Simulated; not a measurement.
# C2S4, r2SCAN: a self-consistent calculation at fixed positions

Program: an electronic-structure code (development build), plane waves with its own PAW datasets. The cell matches entry 1527106 of the Crystallography Open Database, at 1.049 times its volume per atom.

## Input

Lengths are in Å, energies in eV and positions fractional. Keys for the starting density, mixing and convergence are left out.

```yaml
crystal:
  lattice:
    - [3.24819245, 2.83613487, 0.0]
    - [3.24819245, -2.83613487, 0.0]
    - [0.0, 0.0, -9.10794585]
  atoms:
    - { symbol: C, position: [0.0, 0.0, 0.5] }
    - { symbol: C, position: [0.5, 0.5, 0.0] }
    - { symbol: S, position: [0.2, 0.8, 0.8719] }
    - { symbol: S, position: [0.3, 0.7, 0.3719] }
    - { symbol: S, position: [0.8, 0.2, 0.1281] }
    - { symbol: S, position: [0.7, 0.3, 0.6281] }
kpoints:
  mp_grid: { grid: [4, 4, 2], shift: [0.0, 0.0, 0.0] }
magnetization:
  spin_polarized: false
scf:
  occupations: { method: fermi_dirac }
  lower_state_search: "off"
hamiltonian:
  pseudopotentials: { kind: paw }
  xc: r2scan
basis:
  ecutwfc: 500
```

## Result

- Free energy: -4113.2909 eV per cell, -685.5485 eV per atom (its zero depends on the PAW datasets)
- Energy extrapolated to zero smearing: -4113.2872 eV per cell
- Valence electrons: 32
- k-points at the start of the run: 14
- Spin: not polarised

Electrons near each atom are the smooth valence density's integral over a sphere (radii in Å: C 1.06, S 1.32). The spheres may overlap, only waves up to 11 Å⁻¹ are summed, and the values aren't ionic charges.

| Atom | Electrons |
|---|---|
| C 1 | 3.07 |
| C 2 | 3.07 |
| S 3 | 4.88 |
| S 4 | 4.88 |
| S 5 | 4.88 |
| S 6 | 4.88 |

Long-wave Fourier components of the smooth valence density, as its integral over the cell times exp(-iG·r), in electrons:

| h k l | d, Å | Re | Im |
|---|---|---|---|
| 0 0 2 | 4.554 | 5.39 | 0.00 |
| 0 1 1 | 3.868 | -2.28 | 0.00 |
| 0 1 -1 | 3.868 | -2.28 | 0.00 |
| 1 0 1 | 3.868 | -2.28 | 0.00 |
| 1 0 -1 | 3.868 | -2.28 | 0.00 |
| 1 1 0 | 3.248 | 15.4 | 0.00 |
| 0 1 2 | 3.116 | -10.1 | 0.00 |
| 0 1 -2 | 3.116 | 10.1 | 0.00 |
| 1 0 2 | 3.116 | 10.1 | 0.00 |
| 1 0 -2 | 3.116 | -10.1 | 0.00 |
| 1 -1 0 | 2.836 | -3.90 | 0.00 |
| 1 -1 1 | 2.708 | 3.20 | 0.00 |
| 1 -1 -1 | 2.708 | -3.20 | 0.00 |
| 1 1 2 | 2.644 | 3.37 | 0.00 |

This state isn't known to be the ground state.
